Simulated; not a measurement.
# MnSb2O6, PBE: a self-consistent calculation at fixed positions

Program: an electronic-structure code (development build), plane waves with its own PAW datasets. The cell is strained, with displaced atoms. It was generated, and needn't be a real material.

## Input

Lengths are in Å, energies in eV and positions fractional. Keys for the starting density, mixing and convergence are left out.

```yaml
crystal:
  lattice:
    - [5.359558, -0.054589, -0.06058]
    - [-2.72705, 4.467856, 0.030451]
    - [-0.054254, 0.000166, 4.548317]
  atoms:
    - { symbol: Mn, position: [0.002973, 0.970958, 0.04064] }
    - { symbol: Sb, position: [0.349656, 0.683369, 0.519792] }
    - { symbol: Sb, position: [0.705944, 0.314299, 0.472455] }
    - { symbol: O, position: [0.284219, 0.951772, 0.264637] }
    - { symbol: O, position: [0.026584, 0.359712, 0.264682] }
    - { symbol: O, position: [0.647581, 0.637419, 0.275298] }
    - { symbol: O, position: [0.005141, 0.64296, 0.738249] }
    - { symbol: O, position: [0.663338, 0.972637, 0.723013] }
    - { symbol: O, position: [0.382847, 0.38659, 0.729642] }
kpoints:
  mp_grid: { grid: [4, 4, 4], shift: [0.0, 0.0, 0.5] }
magnetization:
  spin_polarized: false
scf:
  occupations: { method: fermi_dirac }
  lower_state_search: "off"
hamiltonian:
  pseudopotentials: { kind: paw }
  xc: pbe
basis:
  ecutwfc: 420
```

## Result

- Free energy: -20264.6583 eV per cell, -2251.6287 eV per atom (its zero depends on the PAW datasets)
- Energy extrapolated to zero smearing: -20264.5301 eV per cell
- Valence electrons: 81
- k-points at the start of the run: 32
- Spin: not polarised

Electrons near each atom are the smooth valence density's integral over a sphere (radii in Å: Mn 1.40, Sb 1.40, O 0.95). The spheres may overlap, only waves up to 11 Å⁻¹ are summed, and the values aren't ionic charges.

| Atom | Electrons |
|---|---|
| Mn 1 | 14.40 |
| Sb 2 | 14.35 |
| Sb 3 | 13.72 |
| O 4 | 5.74 |
| O 5 | 5.79 |
| O 6 | 5.69 |
| O 7 | 5.72 |
| O 8 | 5.84 |
| O 9 | 5.69 |

Long-wave Fourier components of the smooth valence density, as its integral over the cell times exp(-iG·r), in electrons:

| h k l | d, Å | Re | Im |
|---|---|---|---|
| 1 -1 0 | 4.630 | -2.23 | 0.81 |
| 0 0 1 | 4.547 | -14.1 | -3.62 |
| 1 0 0 | 4.546 | 2.22 | 0.42 |
| 0 1 0 | 4.440 | -0.77 | 5.25 |
| 1 -1 -1 | 3.277 | 25.3 | -2.68 |
| 1 0 -1 | 3.247 | 18.7 | 3.09 |
| 1 -1 1 | 3.212 | 17.6 | -6.69 |
| 1 0 1 | 3.183 | 18.7 | -6.81 |
| 0 1 -1 | 3.177 | 19.5 | 4.40 |
| 0 1 1 | 3.176 | 15.4 | -1.35 |
| 2 -1 0 | 2.679 | 8.68 | -6.54 |
| 1 -2 0 | 2.614 | 11.4 | -5.30 |
| 1 1 0 | 2.568 | 16.2 | -1.28 |
| 2 -1 -1 | 2.332 | -18.7 | 6.42 |

This state isn't known to be the ground state.
